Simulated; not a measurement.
# Ga5Rh5, PBE: a self-consistent calculation at fixed positions

Program: an electronic-structure code (development build), plane waves with its own PAW datasets. The cell is a slab in vacuum. It was generated, and needn't be a real material.

## Input

Lengths are in Å, energies in eV and positions fractional. Keys for the starting density, mixing and convergence are left out.

```yaml
crystal:
  lattice:
    - [2.998178, 0.0, 0.0]
    - [-0.041162, -2.963873, 0.0]
    - [0.0, 0.0, 30.36034125]
  atoms:
    - { symbol: Ga, position: [0.970928, 0.023771, 0.2799705] }
    - { symbol: Ga, position: [0.00694, 0.019874, 0.37941558] }
    - { symbol: Ga, position: [0.980515, 0.994777, 0.4776789] }
    - { symbol: Ga, position: [0.957295, 0.040615, 0.57584927] }
    - { symbol: Ga, position: [0.961168, 0.044917, 0.67568225] }
    - { symbol: Rh, position: [0.456571, 0.534644, 0.32917756], spin: 1.0 }
    - { symbol: Rh, position: [0.486629, 0.508166, 0.42741812], spin: 1.0 }
    - { symbol: Rh, position: [0.505774, 0.544801, 0.52284559], spin: 1.0 }
    - { symbol: Rh, position: [0.45088, 0.578892, 0.62129575], spin: 1.0 }
    - { symbol: Rh, position: [0.453741, 0.532575, 0.7200295], spin: 1.0 }
kpoints:
  mp_grid: { grid: [6, 6, 1], shift: [0.5, 0.0, 0.0] }
magnetization:
  spin_polarized: true
scf:
  occupations: { method: cold, width: 0.1946 }
hamiltonian:
  pseudopotentials: { kind: paw }
  xc: pbe
efield:
  axis: 3
  dipole_correction: true
  amplitude: -0.105
basis:
  ecutwfc: 420
```

## Result

- Free energy: -50933.3522 eV per cell, -5093.3352 eV per atom (its zero depends on the PAW datasets)
- Energy extrapolated to zero smearing: -50933.3479 eV per cell
- Valence electrons: 150
- k-points at the start of the run: 18
- Spin: collinear, with every site's spin moment under 0.01 μB

Electrons near each atom are the smooth valence density's integral over a sphere (radii in Å: Ga 1.40, Rh 1.40). The spheres may overlap, only waves up to 11 Å⁻¹ are summed, and the values aren't ionic charges.

| Atom | Electrons |
|---|---|
| Ga 1 | 12.08 |
| Ga 2 | 12.54 |
| Ga 3 | 12.62 |
| Ga 4 | 12.55 |
| Ga 5 | 12.50 |
| Rh 6 | 16.56 |
| Rh 7 | 16.64 |
| Rh 8 | 16.62 |
| Rh 9 | 16.57 |
| Rh 10 | 16.28 |

Long-wave Fourier components of the smooth valence density, as the integral over the cell of the density times exp(-iG·r), in electrons:

| h k l | d, Å | Re | Im |
|---|---|---|---|
| 0 0 1 | 30.360 | -97.4 | 2.50 |
| 0 0 2 | 15.180 | 3.29 | -0.03 |
| 0 0 3 | 10.120 | 31.4 | -3.20 |
| 0 0 4 | 7.590 | -1.82 | 1.29 |
| 0 0 5 | 6.072 | -20.1 | 2.55 |
| 0 0 6 | 5.060 | 2.89 | -1.23 |
| 0 0 7 | 4.337 | 14.6 | -3.76 |
| 0 0 8 | 3.795 | -2.61 | 4.19 |
| 0 0 9 | 3.373 | -15.1 | 2.05 |
| 0 0 10 | 3.036 | 10.8 | -8.09 |
| 1 0 0 | 2.998 | -7.75 | -2.78 |
| 1 0 1 | 2.983 | 6.22 | -8.65 |
| 1 0 -1 | 2.983 | 4.87 | 9.63 |
| 0 1 0 | 2.964 | -6.69 | 6.10 |

This state isn't known to be the ground state.
